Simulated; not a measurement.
# Ag2As2Se4, r2SCAN: a self-consistent calculation at fixed positions

Program: an electronic-structure code (development build), plane waves with its own PAW datasets. The cell is a slab in vacuum. It was generated, and needn't be a real material.

## Input

Lengths are in Å, energies in eV and positions fractional. Keys for the starting density, mixing and convergence are left out.

```yaml
crystal:
  lattice:
    - [3.979296, 0.0, 0.0]
    - [-2.204674, -7.04081, 0.0]
    - [0.0, 0.0, 22.95905023]
  atoms:
    - { symbol: Ag, position: [0.083607, 0.590834, 0.48685278] }
    - { symbol: Ag, position: [0.555421, 0.703718, 0.62977563] }
    - { symbol: As, position: [0.838408, 0.023286, 0.42237649] }
    - { symbol: As, position: [0.320253, 0.118042, 0.56266397] }
    - { symbol: Se, position: [0.226438, 0.807896, 0.37022437] }
    - { symbol: Se, position: [0.680377, 0.864736, 0.53551486] }
    - { symbol: Se, position: [0.433386, 0.273329, 0.45787183] }
    - { symbol: Se, position: [0.937408, 0.36062, 0.60782322] }
kpoints:
  mp_grid: { grid: [5, 3, 1], shift: [0.5, 0.0, 0.0] }
magnetization:
  spin_polarized: false
scf:
  occupations: { method: fermi_dirac, width: 0.0441 }
  lower_state_search: "off"
hamiltonian:
  pseudopotentials: { kind: paw }
  xc: r2scan
efield:
  axis: 3
  dipole_correction: true
basis:
  ecutwfc: 500
```

## Result

- Free energy: -46847.0765 eV per cell, -5855.8846 eV per atom (its zero depends on the PAW datasets)
- Energy extrapolated to zero smearing: -46847.0752 eV per cell
- Valence electrons: 132
- k-points at the start of the run: 8
- Spin: not polarised

Electrons near each atom are the smooth valence density's integral over a sphere (radii in Å: Ag 1.40, As 1.40, Se 1.40). The spheres may overlap, only waves up to 11 Å⁻¹ are summed, and the values aren't ionic charges.

| Atom | Electrons |
|---|---|
| Ag 1 | 17.80 |
| Ag 2 | 17.88 |
| As 3 | 13.56 |
| As 4 | 13.62 |
| Se 5 | 14.74 |
| Se 6 | 14.99 |
| Se 7 | 14.87 |
| Se 8 | 14.80 |

Long-wave Fourier components of the smooth valence density, as its integral over the cell times exp(-iG·r), in electrons:

| h k l | d, Å | Re | Im |
|---|---|---|---|
| 0 0 1 | 22.959 | -113 | 8.62 |
| 0 0 2 | 11.479 | 65.1 | -12.2 |
| 0 0 3 | 7.653 | -14.4 | 8.56 |
| 0 1 0 | 7.041 | 7.17 | 13.8 |
| 0 1 1 | 6.731 | -4.37 | -19.7 |
| 0 1 -1 | 6.731 | -8.98 | 4.05 |
| 0 1 2 | 6.002 | 2.28 | 10.5 |
| 0 1 -2 | 6.002 | 7.44 | -20.3 |
| 0 0 4 | 5.740 | -16.8 | 0.11 |
| 0 1 3 | 5.181 | -1.24 | 5.95 |
| 0 1 -3 | 5.181 | -0.95 | 21.0 |
| 0 0 5 | 4.592 | 20.8 | -9.08 |
| 0 1 4 | 4.449 | 0.54 | -17.4 |
| 0 1 -4 | 4.449 | -10.3 | -1.38 |

This state isn't known to be the ground state.
